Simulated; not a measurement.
# Cs2Ru2Cl6, r2SCAN: a self-consistent calculation at fixed positions

Program: an electronic-structure code (development build), plane waves with its own PAW datasets. The cell is a known structure type with other elements put in, then strained and with its atoms displaced. It was generated, and needn't be a real material.

## Input

Lengths are in Å, energies in eV and positions fractional. Keys for the starting density, mixing and convergence are left out.

```yaml
crystal:
  lattice:
    - [7.110931, 0.055951, -0.052792]
    - [-3.507011, 6.028067, 0.070585]
    - [-0.044213, 0.042733, 5.837728]
  atoms:
    - { symbol: Cs, position: [0.343918, 0.683194, 0.743272] }
    - { symbol: Cs, position: [0.6665, 0.338267, 0.23693] }
    - { symbol: Ru, position: [0.993157, 0.994861, 0.994491] }
    - { symbol: Ru, position: [0.015063, 0.024303, 0.485319] }
    - { symbol: Cl, position: [0.158418, 0.830456, 0.265882] }
    - { symbol: Cl, position: [0.289334, 0.140119, 0.742611] }
    - { symbol: Cl, position: [0.133749, 0.315083, 0.23503] }
    - { symbol: Cl, position: [0.845399, 0.147457, 0.734463] }
    - { symbol: Cl, position: [0.703317, 0.86186, 0.244065] }
    - { symbol: Cl, position: [0.851687, 0.68067, 0.74467] }
kpoints:
  mp_grid: { grid: [3, 3, 3], shift: [0.5, 0.0, 0.5] }
magnetization:
  spin_polarized: false
scf:
  occupations: { method: gaussian, width: 0.0161 }
  lower_state_search: "off"
hamiltonian:
  pseudopotentials: { kind: paw }
  xc: r2scan
basis:
  ecutwfc: 500
```

## Result

- Free energy: -29666.6119 eV per cell, -2966.6612 eV per atom (its zero depends on the PAW datasets)
- Energy extrapolated to zero smearing: -29666.6119 eV per cell
- Valence electrons: 92
- k-points at the start of the run: 14
- Spin: not polarised

Electrons near each atom are the smooth valence density's integral over a sphere (radii in Å: Cs 1.40, Ru 1.40, Cl 1.28). The spheres may overlap, only waves up to 11 Å⁻¹ are summed, and the values aren't ionic charges.

| Atom | Electrons |
|---|---|
| Cs 1 | 6.69 |
| Cs 2 | 6.69 |
| Ru 3 | 15.28 |
| Ru 4 | 15.40 |
| Cl 5 | 6.28 |
| Cl 6 | 6.41 |
| Cl 7 | 6.37 |
| Cl 8 | 6.36 |
| Cl 9 | 6.37 |
| Cl 10 | 6.29 |

Long-wave Fourier components of the smooth valence density, as its integral over the cell times exp(-iG·r), in electrons:

| h k l | d, Å | Re | Im |
|---|---|---|---|
| 1 0 0 | 6.175 | 31.9 | -0.31 |
| 1 -1 0 | 6.089 | 28.6 | 1.44 |
| 0 1 0 | 6.055 | 30.7 | -0.86 |
| 0 0 1 | 5.837 | -0.55 | -0.76 |
| 1 -1 -1 | 4.257 | 1.00 | -0.52 |
| 1 0 -1 | 4.254 | -2.28 | 3.15 |
| 0 1 1 | 4.234 | -2.70 | 1.65 |
| 1 0 1 | 4.230 | 1.60 | 1.16 |
| 0 1 -1 | 4.171 | 1.38 | 1.15 |
| 1 -1 1 | 4.171 | -0.02 | 0.07 |
| 2 -1 0 | 3.555 | 21.7 | 1.23 |
| 1 1 0 | 3.535 | 21.8 | -2.82 |
| 1 -2 0 | 3.486 | 20.8 | 4.28 |
| 2 0 0 | 3.087 | 6.26 | -1.18 |

This state isn't known to be the ground state.
